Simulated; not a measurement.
# H2SNb2B2O8, r2SCAN: a self-consistent calculation at fixed positions

Program: an electronic-structure code (development build), plane waves with its own PAW datasets. The cell is a stack of two films. It was generated, and needn't be a real material.

## Input

Lengths are in Å, energies in eV and positions fractional. Keys for the starting density, mixing and convergence are left out.

```yaml
crystal:
  lattice:
    - [4.836071, 0.086307, 0.004258]
    - [-2.333041, -4.15349, -0.078799]
    - [0.00853, 0.174121, 9.377944]
  atoms:
    - { symbol: H, position: [0.361693, 0.645786, 0.204403] }
    - { symbol: H, position: [0.685363, 0.312252, 0.063952] }
    - { symbol: S, position: [0.021206, 0.974382, 0.134421] }
    - { symbol: Nb, position: [0.954539, 0.521138, 0.478367] }
    - { symbol: Nb, position: [0.467996, 0.524408, 0.787017] }
    - { symbol: B, position: [0.966914, 0.029195, 0.78656] }
    - { symbol: B, position: [0.457493, 0.008317, 0.478266] }
    - { symbol: O, position: [0.869561, 0.756688, 0.674858] }
    - { symbol: O, position: [0.376494, 0.743257, 0.589675] }
    - { symbol: O, position: [0.691714, 0.927994, 0.890857] }
    - { symbol: O, position: [0.199413, 0.934236, 0.368015] }
    - { symbol: O, position: [0.552172, 0.278952, 0.589723] }
    - { symbol: O, position: [0.215725, 0.084319, 0.890493] }
    - { symbol: O, position: [0.72422, 0.103832, 0.377268] }
    - { symbol: O, position: [0.054772, 0.282185, 0.671932] }
kpoints:
  mp_grid: { grid: [4, 5, 2], shift: [0.5, 0.5, 0.5] }
magnetization:
  spin_polarized: false
scf:
  occupations: { method: fermi_dirac }
  lower_state_search: "off"
hamiltonian:
  pseudopotentials: { kind: paw }
  xc: r2scan
basis:
  ecutwfc: 500
```

## Result

- Free energy: -14921.1919 eV per cell, -994.7461 eV per atom (its zero depends on the PAW datasets)
- Energy extrapolated to zero smearing: -14921.1109 eV per cell
- Valence electrons: 88
- k-points at the start of the run: 20
- Spin: not polarised

Electrons near each atom are the smooth valence density's integral over a sphere (radii in Å: H 0.66, S 1.32, Nb 1.40, B 1.15, O 0.95). The spheres may overlap, only waves up to 11 Å⁻¹ are summed, and the values aren't ionic charges.

| Atom | Electrons |
|---|---|
| H 1 | 0.41 |
| H 2 | 0.41 |
| S 3 | 4.69 |
| Nb 4 | 11.62 |
| Nb 5 | 11.65 |
| B 6 | 4.75 |
| B 7 | 4.67 |
| O 8 | 5.86 |
| O 9 | 5.80 |
| O 10 | 5.79 |
| O 11 | 5.75 |
| O 12 | 5.86 |
| O 13 | 5.76 |
| O 14 | 5.81 |
| O 15 | 5.82 |

Long-wave Fourier components of the smooth valence density, as its integral over the cell times exp(-iG·r), in electrons:

| h k l | d, Å | Re | Im |
|---|---|---|---|
| 0 0 1 | 9.373 | -20.6 | 22.4 |
| 0 0 2 | 4.686 | 0.38 | 5.26 |
| 1 0 0 | 4.174 | 2.59 | 0.26 |
| 1 -1 0 | 4.163 | 3.17 | -1.04 |
| 0 1 0 | 4.109 | 5.52 | 1.25 |
| 1 0 -1 | 3.837 | -3.86 | 5.60 |
| 1 -1 1 | 3.834 | 13.0 | 21.0 |
| 0 1 -1 | 3.816 | 9.74 | 9.04 |
| 1 0 1 | 3.789 | -3.32 | -9.03 |
| 1 -1 -1 | 3.776 | 26.8 | -9.42 |
| 0 1 1 | 3.713 | 8.10 | -9.36 |
| 0 1 -2 | 3.148 | -0.27 | -12.6 |
| 1 -1 2 | 3.145 | -18.7 | -8.03 |
| 1 0 -2 | 3.143 | 2.44 | 4.47 |

This state isn't known to be the ground state.
